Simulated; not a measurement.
# NiRh2, PBE: a self-consistent calculation at fixed positions

Program: an electronic-structure code (development build), plane waves with its own PAW datasets. The cell is a known structure type with other elements put in, then strained and with its atoms displaced. It was generated, and needn't be a real material.

## Input

Lengths are in Å, energies in eV and positions fractional. Keys for the starting density, mixing and convergence are left out.

```yaml
crystal:
  lattice:
    - [-0.019155, 3.001893, 0.006262]
    - [2.911688, -0.019155, -0.004868]
    - [1.452485, 1.48337, -3.802462]
  atoms:
    - { symbol: Ni, position: [0.011476, 0.00367, 0.992056] }
    - { symbol: Rh, position: [0.348214, 0.300092, 0.310359] }
    - { symbol: Rh, position: [0.720698, 0.646821, 0.678287] }
kpoints:
  mp_grid: { grid: [6, 7, 5], shift: [0.0, 0.5, 0.0] }
magnetization:
  spin_polarized: false
scf:
  occupations: { method: fermi_dirac }
  lower_state_search: "off"
hamiltonian:
  pseudopotentials: { kind: paw }
  xc: pbe
basis:
  ecutwfc: 420
```

## Result

- Free energy: -18643.7363 eV per cell, -6214.5788 eV per atom (its zero depends on the PAW datasets)
- Energy extrapolated to zero smearing: -18643.6766 eV per cell
- Valence electrons: 52
- k-points at the start of the run: 106
- Spin: not polarised

Electrons near each atom are the smooth valence density's integral over a sphere (radii in Å: Ni 1.38, Rh 1.40). The spheres may overlap, only waves up to 11 Å⁻¹ are summed, and the values aren't ionic charges.

| Atom | Electrons |
|---|---|
| Ni 1 | 18.66 |
| Rh 2 | 16.98 |
| Rh 3 | 16.98 |

Long-wave Fourier components of the smooth valence density, as its integral over the cell times exp(-iG·r), in electrons:

| h k l | d, Å | Re | Im |
|---|---|---|---|
| 0 0 1 | 3.803 | 4.83 | 0.39 |
| 1 0 0 | 2.796 | 5.47 | 0.74 |
| 1 0 1 | 2.788 | -0.40 | 2.19 |
| 0 1 1 | 2.722 | 0.96 | -2.12 |
| 0 1 0 | 2.716 | 4.01 | -1.80 |
| 1 -1 0 | 2.104 | 24.1 | -5.85 |
| 1 1 1 | 2.076 | 24.2 | -0.68 |
| 1 0 -1 | 1.941 | 22.4 | -4.41 |
| 1 0 2 | 1.933 | 21.9 | -1.43 |
| 0 1 2 | 1.915 | 21.7 | 3.60 |
| 0 1 -1 | 1.909 | 22.3 | 0.88 |
| 0 0 2 | 1.902 | 1.69 | 0.41 |
| 1 -1 -1 | 1.845 | 4.66 | 1.28 |
| 1 -1 1 | 1.837 | 6.16 | 1.29 |

This state isn't known to be the ground state.
